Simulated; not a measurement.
# Cl12Zn4, r2SCAN: a self-consistent calculation at fixed positions

Program: an electronic-structure code (development build), plane waves with its own PAW datasets. The cell is a known structure type with other elements put in, at an estimated volume. It was generated, and needn't be a real material.

## Input

Lengths are in Å, energies in eV and positions fractional. Keys for the starting density, mixing and convergence are left out.

```yaml
crystal:
  lattice:
    - [7.240489, 0.0, 0.0]
    - [0.0, 8.647051, 0.0]
    - [0.0, 0.0, 5.928328]
  atoms:
    - { symbol: Cl, position: [0.0564, 0.7483, 0.3489] }
    - { symbol: Cl, position: [0.5564, 0.7483, 0.1511] }
    - { symbol: Cl, position: [0.4436, 0.2483, 0.8489] }
    - { symbol: Cl, position: [0.9436, 0.2483, 0.6511] }
    - { symbol: Cl, position: [0.1747, 0.9351, 0.8546] }
    - { symbol: Cl, position: [0.6747, 0.9351, 0.6454] }
    - { symbol: Cl, position: [0.3253, 0.4351, 0.3546] }
    - { symbol: Cl, position: [0.8253, 0.4351, 0.1454] }
    - { symbol: Zn, position: [0.9534, 0.75, 0.9772] }
    - { symbol: Zn, position: [0.4534, 0.75, 0.5228] }
    - { symbol: Zn, position: [0.5466, 0.25, 0.4772] }
    - { symbol: Zn, position: [0.0466, 0.25, 0.0228] }
    - { symbol: Cl, position: [0.1766, 0.5652, 0.8545] }
    - { symbol: Cl, position: [0.6766, 0.5652, 0.6455] }
    - { symbol: Cl, position: [0.3234, 0.0652, 0.3545] }
    - { symbol: Cl, position: [0.8234, 0.0652, 0.1455] }
kpoints:
  mp_grid: { grid: [3, 2, 3], shift: [0.0, 0.5, 0.5] }
magnetization:
  spin_polarized: false
scf:
  occupations: { method: fermi_dirac }
  lower_state_search: "off"
hamiltonian:
  pseudopotentials: { kind: paw }
  xc: r2scan
basis:
  ecutwfc: 500
```

## Result

- Free energy: -26313.4521 eV per cell, -1644.5908 eV per atom (its zero depends on the PAW datasets)
- Energy extrapolated to zero smearing: -26313.0929 eV per cell
- Valence electrons: 132
- k-points at the start of the run: 4
- Spin: not polarised

Electrons near each atom are the smooth valence density's integral over a sphere (radii in Å: Cl 1.28, Zn 1.40). The spheres may overlap, only waves up to 11 Å⁻¹ are summed, and the values aren't ionic charges.

| Atom | Electrons |
|---|---|
| Cl 1 | 6.10 |
| Cl 2 | 6.10 |
| Cl 3 | 6.10 |
| Cl 4 | 6.10 |
| Cl 5 | 6.10 |
| Cl 6 | 6.10 |
| Cl 7 | 6.10 |
| Cl 8 | 6.10 |
| Zn 9 | 10.93 |
| Zn 10 | 10.93 |
| Zn 11 | 10.93 |
| Zn 12 | 10.93 |
| Cl 13 | 6.09 |
| Cl 14 | 6.09 |
| Cl 15 | 6.09 |
| Cl 16 | 6.09 |

Long-wave Fourier components of the smooth valence density, as its integral over the cell times exp(-iG·r), in electrons:

| h k l | d, Å | Re | Im |
|---|---|---|---|
| 0 1 1 | 4.889 | -1.61 | 0.19 |
| 0 1 -1 | 4.889 | 1.61 | -0.19 |
| 1 0 1 | 4.587 | 37.4 | 0.00 |
| 1 0 -1 | 4.587 | 37.4 | 0.00 |
| 0 2 0 | 4.324 | -31.2 | -0.47 |
| 1 1 1 | 4.052 | -6.05 | 0.00 |
| 1 1 -1 | 4.052 | -6.05 | 0.00 |
| 1 -1 1 | 4.052 | 6.05 | 0.00 |
| 1 -1 -1 | 4.052 | 6.05 | 0.00 |
| 2 0 0 | 3.620 | 23.2 | 0.00 |
| 2 1 0 | 3.339 | 1.48 | -0.10 |
| 2 -1 0 | 3.339 | -1.48 | -0.10 |
| 1 2 1 | 3.146 | -18.8 | 0.23 |
| 1 2 -1 | 3.146 | -18.8 | 0.23 |

This state isn't known to be the ground state.
